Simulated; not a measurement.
# PbGeS4Li2, PBE: a self-consistent calculation at fixed positions

Program: an electronic-structure code (development build), plane waves with its own PAW datasets. The cell matches entry 4002652 of the Crystallography Open Database, at 0.971 times its volume per atom.

## Input

Lengths are in Å, energies in eV and positions fractional. Keys for the starting density, mixing and convergence are left out.

```yaml
crystal:
  lattice:
    - [-3.229683, 3.229683, 3.842652]
    - [3.229683, -3.229683, 3.842652]
    - [3.229683, 3.229683, -3.842652]
  atoms:
    - { symbol: Pb, position: [0.0, 0.0, 0.0] }
    - { symbol: Ge, position: [0.5, 0.5, 0.0] }
    - { symbol: S, position: [0.4654, 0.4654, 0.606] }
    - { symbol: S, position: [0.5346, 0.1406, 0.0] }
    - { symbol: S, position: [0.8594, 0.8594, 0.394] }
    - { symbol: S, position: [0.1406, 0.5346, 0.0] }
    - { symbol: Li, position: [0.75, 0.25, 0.5] }
    - { symbol: Li, position: [0.25, 0.75, 0.5] }
kpoints:
  mp_grid: { grid: [4, 4, 4], shift: [0.0, 0.0, 0.0] }
magnetization:
  spin_polarized: false
scf:
  occupations: { method: fermi_dirac }
  lower_state_search: "off"
hamiltonian:
  pseudopotentials: { kind: paw }
  xc: pbe
basis:
  ecutwfc: 420
```

## Result

- Free energy: -20225.4913 eV per cell, -2528.1864 eV per atom (its zero depends on the PAW datasets)
- Energy extrapolated to zero smearing: -20225.4913 eV per cell
- Valence electrons: 58
- k-points at the start of the run: 13
- Spin: not polarised

Electrons near each atom are the smooth valence density's integral over a sphere (radii in Å: Pb 1.40, Ge 1.40, S 1.32, Li 1.40). The spheres may overlap, only waves up to 11 Å⁻¹ are summed, and the values aren't ionic charges.

| Atom | Electrons |
|---|---|
| Pb 1 | 11.79 |
| Ge 2 | 13.54 |
| S 3 | 5.41 |
| S 4 | 5.41 |
| S 5 | 5.41 |
| S 6 | 5.41 |
| Li 7 | 2.90 |
| Li 8 | 2.90 |

Long-wave Fourier components of the smooth valence density, as its integral over the cell times exp(-iG·r), in electrons:

| h k l | d, Å | Re | Im |
|---|---|---|---|
| 0 1 0 | 4.945 | -4.22 | 0.00 |
| 0 1 -1 | 4.945 | -4.22 | 0.00 |
| 1 0 0 | 4.945 | -4.22 | 0.00 |
| 1 0 -1 | 4.945 | -4.22 | 0.00 |
| 1 -1 0 | 4.567 | 19.0 | 0.00 |
| 0 0 1 | 4.567 | 19.0 | 0.00 |
| 1 1 -1 | 3.843 | 8.99 | 0.00 |
| 1 -1 1 | 3.230 | 12.3 | 0.00 |
| 1 -1 -1 | 3.230 | 12.3 | 0.00 |
| 0 2 -1 | 2.940 | 20.0 | -8.24 |
| 1 1 0 | 2.940 | 20.0 | 8.24 |
| 1 1 -2 | 2.940 | 20.0 | 8.24 |
| 2 0 -1 | 2.940 | 20.0 | -8.24 |
| 2 -1 0 | 2.704 | -1.17 | 4.45 |

This state isn't known to be the ground state.
